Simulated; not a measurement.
# O8Li2Ni2P2, PBE: a self-consistent calculation at fixed positions

Program: an electronic-structure code (development build), plane waves with its own PAW datasets. The cell is a known structure type with other elements put in, at an estimated volume. It was generated, and needn't be a real material.

## Input

Lengths are in Å, energies in eV and positions fractional. Keys for the starting density, mixing and convergence are left out.

```yaml
crystal:
  lattice:
    - [2.783252, 4.160768, 0.0]
    - [2.783252, -4.160768, 0.0]
    - [0.0, 0.0, -6.206809]
  atoms:
    - { symbol: O, position: [0.695, 0.761, 0.75] }
    - { symbol: O, position: [0.305, 0.239, 0.25] }
    - { symbol: O, position: [0.761, 0.695, 0.25] }
    - { symbol: O, position: [0.239, 0.305, 0.75] }
    - { symbol: Li, position: [0.676, 0.324, 0.75] }
    - { symbol: Li, position: [0.324, 0.676, 0.25] }
    - { symbol: Ni, position: [0.0, 0.0, 0.0] }
    - { symbol: Ni, position: [0.0, 0.0, 0.5] }
    - { symbol: P, position: [0.3504, 0.6496, 0.75] }
    - { symbol: P, position: [0.6496, 0.3504, 0.25] }
    - { symbol: O, position: [0.247, 0.753, 0.957] }
    - { symbol: O, position: [0.753, 0.247, 0.457] }
    - { symbol: O, position: [0.753, 0.247, 0.043] }
    - { symbol: O, position: [0.247, 0.753, 0.543] }
kpoints:
  mp_grid: { grid: [4, 4, 3], shift: [0.5, 0.5, 0.0] }
magnetization:
  spin_polarized: false
scf:
  occupations: { method: fermi_dirac }
  lower_state_search: "off"
hamiltonian:
  pseudopotentials: { kind: paw }
  xc: pbe
basis:
  ecutwfc: 420
```

## Result

- Free energy: -18143.9317 eV per cell, -1295.9951 eV per atom (its zero depends on the PAW datasets)
- Energy extrapolated to zero smearing: -18143.7654 eV per cell
- Valence electrons: 100
- k-points at the start of the run: 12
- Spin: not polarised

Electrons near each atom are the smooth valence density's integral over a sphere (radii in Å: O 0.95, Li 1.40, Ni 1.38, P 1.39). The spheres may overlap, only waves up to 11 Å⁻¹ are summed, and the values aren't ionic charges.

| Atom | Electrons |
|---|---|
| O 1 | 5.81 |
| O 2 | 5.81 |
| O 3 | 5.81 |
| O 4 | 5.81 |
| Li 5 | 3.33 |
| Li 6 | 3.33 |
| Ni 7 | 17.33 |
| Ni 8 | 17.33 |
| P 9 | 9.12 |
| P 10 | 9.12 |
| O 11 | 5.88 |
| O 12 | 5.88 |
| O 13 | 5.88 |
| O 14 | 5.88 |

Long-wave Fourier components of the smooth valence density, as its integral over the cell times exp(-iG·r), in electrons:

| h k l | d, Å | Re | Im |
|---|---|---|---|
| 0 1 0 | 4.627 | 23.2 | 0.00 |
| 1 0 0 | 4.627 | 23.2 | 0.00 |
| 1 -1 0 | 4.161 | 24.3 | 0.00 |
| 0 1 1 | 3.709 | -5.84 | 0.00 |
| 0 1 -1 | 3.709 | 5.84 | 0.00 |
| 1 0 1 | 3.709 | 5.84 | 0.00 |
| 1 0 -1 | 3.709 | -5.84 | 0.00 |
| 1 -1 1 | 3.456 | -8.15 | 0.00 |
| 1 -1 -1 | 3.456 | 8.15 | 0.00 |
| 0 0 2 | 3.103 | 18.0 | 0.00 |
| 1 1 0 | 2.783 | 32.7 | 0.00 |
| 0 1 2 | 2.577 | 30.2 | 0.00 |
| 0 1 -2 | 2.577 | 30.2 | 0.00 |
| 1 0 2 | 2.577 | 30.2 | 0.00 |

This state isn't known to be the ground state.
